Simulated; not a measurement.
# CrS2Li, HSE06: a self-consistent calculation at fixed positions

Program: an electronic-structure code (development build), plane waves with its own PAW datasets. The cell is strained, with displaced atoms. It was generated, and needn't be a real material.

## Input

Lengths are in Å, energies in eV and positions fractional. Keys for the starting density, mixing and convergence are left out.

```yaml
crystal:
  lattice:
    - [1.72013, 3.079068, 0.051552]
    - [-1.826109, 3.140255, 0.04589]
    - [0.009863, 0.097997, 6.133881]
  atoms:
    - { symbol: Cr, position: [0.989246, 0.010473, 0.002287], spin: 3.0 }
    - { symbol: S, position: [0.328304, 0.339499, 0.226923], spin: 0.0 }
    - { symbol: S, position: [0.659367, 0.66845, 0.777389], spin: 0.0 }
    - { symbol: Li, position: [0.994894, 0.998722, 0.492416], spin: 0.0 }
kpoints:
  mp_grid: { grid: [6, 6, 3], shift: [0, 0, 0] }
magnetization:
  spin_polarized: true
scf:
  occupations: { method: fermi_dirac }
hamiltonian:
  pseudopotentials: { kind: paw }
  xc: hse06
basis:
  ecutwfc: 420
```

## Result

- Free energy: -5391.4344 eV per cell, -1347.8586 eV per atom (its zero depends on the PAW datasets)
- Energy extrapolated to zero smearing: -5391.4344 eV per cell
- Valence electrons: 29
- k-points at the start of the run: 56
- Spin: collinear
- Total spin moment of the cell: about 3.0 μB

Electrons near each atom are the smooth valence density's integral over a sphere (radii in Å: Cr 1.40, S 1.32, Li 1.40). The spheres may overlap, only waves up to 11 Å⁻¹ are summed, and the values aren't ionic charges. The spin moments are the program's own, from other spheres that don't overlap.

| Atom | Electrons | Spin moment, μB |
|---|---|---|
| Cr 1 | 13.16 | 2.90 |
| S 2 | 5.42 | -0.09 |
| S 3 | 5.40 | -0.10 |
| Li 4 | 2.63 | -0.01 |

Long-wave Fourier components of the smooth valence density, as the integral over the cell of the density times exp(-iG·r), in electrons:

| h k l | d, Å | Re | Im |
|---|---|---|---|
| 0 0 1 | 6.132 | 11.5 | -0.32 |
| 0 1 0 | 3.126 | 8.47 | -0.54 |
| 1 1 0 | 3.107 | 8.64 | 0.06 |
| 0 0 2 | 3.066 | 6.01 | 0.06 |
| 1 0 0 | 3.034 | 8.42 | 0.58 |
| 1 1 1 | 2.808 | 10.8 | -0.27 |
| 0 1 1 | 2.799 | 2.73 | -0.65 |
| 0 1 -1 | 2.771 | 10.5 | -0.42 |
| 1 0 1 | 2.740 | 2.83 | 0.23 |
| 1 1 -1 | 2.737 | 2.80 | 0.04 |
| 1 0 -1 | 2.699 | 10.2 | 0.91 |
| 1 1 2 | 2.218 | 10.7 | -0.01 |
| 0 1 2 | 2.202 | 9.28 | -0.55 |
| 1 0 2 | 2.177 | 9.20 | 0.49 |

This state isn't known to be the ground state. A hybrid can settle in a wrong state on a partly filled d or f shell, so these values are doubtful.
